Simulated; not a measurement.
# Si2SrPd2, a composed functional: a self-consistent calculation at fixed positions

Program: an electronic-structure code (development build), plane waves with its own PAW datasets. The cell matches entry 1538944 of the Crystallography Open Database, at 1.030 times its volume per atom.

## Input

Lengths are in Å, energies in eV and positions fractional. Keys for the starting density, mixing and convergence are left out.

```yaml
crystal:
  lattice:
    - [-2.17641272, 2.17641272, 4.98706544]
    - [2.17641272, -2.17641272, 4.98706544]
    - [2.17641272, 2.17641272, -4.98706544]
  atoms:
    - { symbol: Si, position: [0.375, 0.375, 0.0] }
    - { symbol: Si, position: [0.625, 0.625, 0.0] }
    - { symbol: Sr, position: [0.0, 0.0, 0.0] }
    - { symbol: Pd, position: [0.75, 0.25, 0.5] }
    - { symbol: Pd, position: [0.25, 0.75, 0.5] }
kpoints:
  mp_grid: { grid: [5, 5, 6], shift: [0.0, 0.0, 0.5] }
magnetization:
  spin_polarized: false
scf:
  occupations: { method: gaussian, width: 0.0195 }
  lower_state_search: "off"
hamiltonian:
  pseudopotentials: { kind: paw }
  xc: { exchange: r2scan, correlation: pbesol }
basis:
  ecutwfc: 500
```

## Result

- Free energy: -18836.0246 eV per cell, -3767.2049 eV per atom (its zero depends on the PAW datasets)
- Energy extrapolated to zero smearing: -18836.0242 eV per cell
- Valence electrons: 54
- k-points at the start of the run: 45
- Spin: not polarised

Electrons near each atom are the smooth valence density's integral over a sphere (radii in Å: Si 1.40, Sr 1.40, Pd 1.40). The spheres may overlap, only waves up to 11 Å⁻¹ are summed, and the values aren't ionic charges.

| Atom | Electrons |
|---|---|
| Si 1 | 3.48 |
| Si 2 | 3.48 |
| Sr 3 | 8.07 |
| Pd 4 | 17.45 |
| Pd 5 | 17.45 |

Long-wave Fourier components of the smooth valence density, as its integral over the cell times exp(-iG·r), in electrons:

| h k l | d, Å | Re | Im |
|---|---|---|---|
| 1 1 -1 | 4.987 | -23.3 | 0.00 |
| 0 1 0 | 3.990 | 3.35 | 0.00 |
| 0 1 -1 | 3.990 | 3.35 | 0.00 |
| 1 0 0 | 3.990 | 3.35 | 0.00 |
| 1 0 -1 | 3.990 | 3.35 | 0.00 |
| 0 0 1 | 3.078 | -16.8 | 0.00 |
| 1 -1 0 | 3.078 | -16.8 | 0.00 |
| 1 2 -2 | 2.642 | 4.83 | 0.00 |
| 1 2 -1 | 2.642 | 4.84 | 0.00 |
| 2 1 -2 | 2.642 | 4.83 | 0.00 |
| 2 1 -1 | 2.642 | 4.84 | 0.00 |
| 0 2 -1 | 2.619 | 24.6 | 0.00 |
| 1 1 0 | 2.619 | 24.6 | 0.00 |
| 1 1 -2 | 2.619 | 24.6 | 0.00 |

This state isn't known to be the ground state.
